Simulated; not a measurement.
# B6Ag3K2, a composed functional: a self-consistent calculation at fixed positions

Program: an electronic-structure code (development build), plane waves with its own PAW datasets. The cell is a known structure type with other elements put in, then strained and with its atoms displaced. It was generated, and needn't be a real material.

## Input

Lengths are in Å, energies in eV and positions fractional. Keys for the starting density, mixing and convergence are left out.

```yaml
crystal:
  lattice:
    - [4.346592, 4.895068, 0.030656]
    - [4.356526, -4.90393, 0.004753]
    - [-0.015918, -0.010389, -3.885032]
  atoms:
    - { symbol: B, position: [0.321099, 0.326409, 0.480139] }
    - { symbol: B, position: [0.671527, 0.671559, 0.534674] }
    - { symbol: Ag, position: [0.995039, 0.002136, 0.488965] }
    - { symbol: B, position: [0.372845, 0.04116, 0.526017] }
    - { symbol: B, position: [0.600912, 0.929962, 0.484089] }
    - { symbol: B, position: [0.081787, 0.378013, 0.503898] }
    - { symbol: B, position: [0.931885, 0.608816, 0.492453] }
    - { symbol: Ag, position: [0.247448, 0.19944, 0.995497] }
    - { symbol: Ag, position: [0.771677, 0.771322, 0.991748] }
    - { symbol: K, position: [0.278789, 0.753905, 0.028822] }
    - { symbol: K, position: [0.709021, 0.268711, 0.000771] }
kpoints:
  mp_grid: { grid: [3, 3, 5], shift: [0.5, 0.0, 0.0] }
magnetization:
  spin_polarized: false
scf:
  occupations: { method: fermi_dirac }
  lower_state_search: "off"
hamiltonian:
  pseudopotentials: { kind: paw }
  xc: { exchange: r2scan, correlation: pbe }
basis:
  ecutwfc: 500
```

## Result

- Free energy: -26828.2822 eV per cell, -2438.9347 eV per atom (its zero depends on the PAW datasets)
- Energy extrapolated to zero smearing: -26828.2597 eV per cell
- Valence electrons: 93
- k-points at the start of the run: 23
- Spin: not polarised

Electrons near each atom are the smooth valence density's integral over a sphere (radii in Å: B 1.15, Ag 1.40, K 1.40). The spheres may overlap, only waves up to 11 Å⁻¹ are summed, and the values aren't ionic charges.

| Atom | Electrons |
|---|---|
| B 1 | 2.99 |
| B 2 | 2.99 |
| Ag 3 | 18.18 |
| B 4 | 2.80 |
| B 5 | 2.78 |
| B 6 | 2.80 |
| B 7 | 2.64 |
| Ag 8 | 18.44 |
| Ag 9 | 18.44 |
| K 10 | 7.98 |
| K 11 | 7.93 |

Long-wave Fourier components of the smooth valence density, as its integral over the cell times exp(-iG·r), in electrons:

| h k l | d, Å | Re | Im |
|---|---|---|---|
| 0 1 0 | 6.514 | 22.8 | 0.79 |
| 1 0 0 | 6.500 | 14.9 | -0.33 |
| 1 -1 0 | 4.899 | 34.7 | -5.32 |
| 1 1 0 | 4.351 | -11.3 | -1.82 |
| 0 0 1 | 3.885 | 15.5 | -0.73 |
| 1 0 -1 | 3.349 | -11.5 | 0.64 |
| 0 1 -1 | 3.340 | -7.45 | 1.22 |
| 0 1 1 | 3.333 | -6.79 | -0.12 |
| 1 0 1 | 3.321 | -14.2 | -0.99 |
| 0 2 0 | 3.257 | -20.0 | -2.76 |
| 2 0 0 | 3.250 | -22.3 | 3.04 |
| 1 -2 0 | 3.060 | 22.3 | -0.83 |
| 2 -1 0 | 3.056 | 14.2 | 1.96 |
| 1 -1 -1 | 3.052 | 1.55 | -6.83 |

This state isn't known to be the ground state.
